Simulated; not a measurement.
# FAs, r2SCAN: a self-consistent calculation at fixed positions

Program: an electronic-structure code (development build), plane waves with its own PAW datasets. The cell is a known structure type with other elements put in, then strained and with its atoms displaced. It was generated, and needn't be a real material.

## Input

Lengths are in Å, energies in eV and positions fractional. Keys for the starting density, mixing and convergence are left out.

```yaml
crystal:
  lattice:
    - [-0.032125, 2.589995, 2.672387]
    - [2.574119, -0.038416, 2.678678]
    - [2.498689, 2.520855, 0.037015]
  atoms:
    - { symbol: F, position: [0.489129, 0.487181, 0.608891] }
    - { symbol: As, position: [0.892062, 0.065035, 0.043879] }
kpoints:
  mp_grid: { grid: [6, 6, 6], shift: [0.5, 0.5, 0.5] }
magnetization:
  spin_polarized: false
scf:
  occupations: { method: fermi_dirac, width: 0.0153 }
  lower_state_search: "off"
hamiltonian:
  pseudopotentials: { kind: paw }
  xc: r2scan
basis:
  ecutwfc: 500
```

## Result

- Free energy: -5671.4246 eV per cell, -2835.7123 eV per atom (its zero depends on the PAW datasets)
- Energy extrapolated to zero smearing: -5671.4238 eV per cell
- Valence electrons: 22
- k-points at the start of the run: 108
- Spin: not polarised

Electrons near each atom are the smooth valence density's integral over a sphere (radii in Å: F 0.96, As 1.40). The spheres may overlap, only waves up to 11 Å⁻¹ are summed, and the values aren't ionic charges.

| Atom | Electrons |
|---|---|
| F 1 | 6.63 |
| As 2 | 13.41 |

Long-wave Fourier components of the smooth valence density, as its integral over the cell times exp(-iG·r), in electrons:

| h k l | d, Å | Re | Im |
|---|---|---|---|
| 0 1 0 | 3.042 | 3.70 | -4.38 |
| 1 0 0 | 3.032 | 2.31 | 5.84 |
| 1 1 1 | 2.979 | 5.17 | 2.69 |
| 0 0 1 | 2.924 | 5.18 | 0.74 |
| 1 1 0 | 2.657 | 13.7 | 3.15 |
| 1 0 1 | 2.573 | 12.4 | 0.60 |
| 0 1 1 | 2.550 | 10.9 | -8.38 |
| 2 1 1 | 1.860 | 8.47 | 2.48 |
| 1 2 1 | 1.856 | 9.32 | -4.26 |
| 1 -1 0 | 1.851 | 6.75 | 5.84 |
| 0 1 -1 | 1.837 | 9.10 | 1.64 |
| 1 0 -1 | 1.824 | 6.35 | 7.72 |
| 1 1 2 | 1.774 | 7.27 | -5.00 |
| 1 2 0 | 1.600 | 2.67 | -1.44 |

This state isn't known to be the ground state.
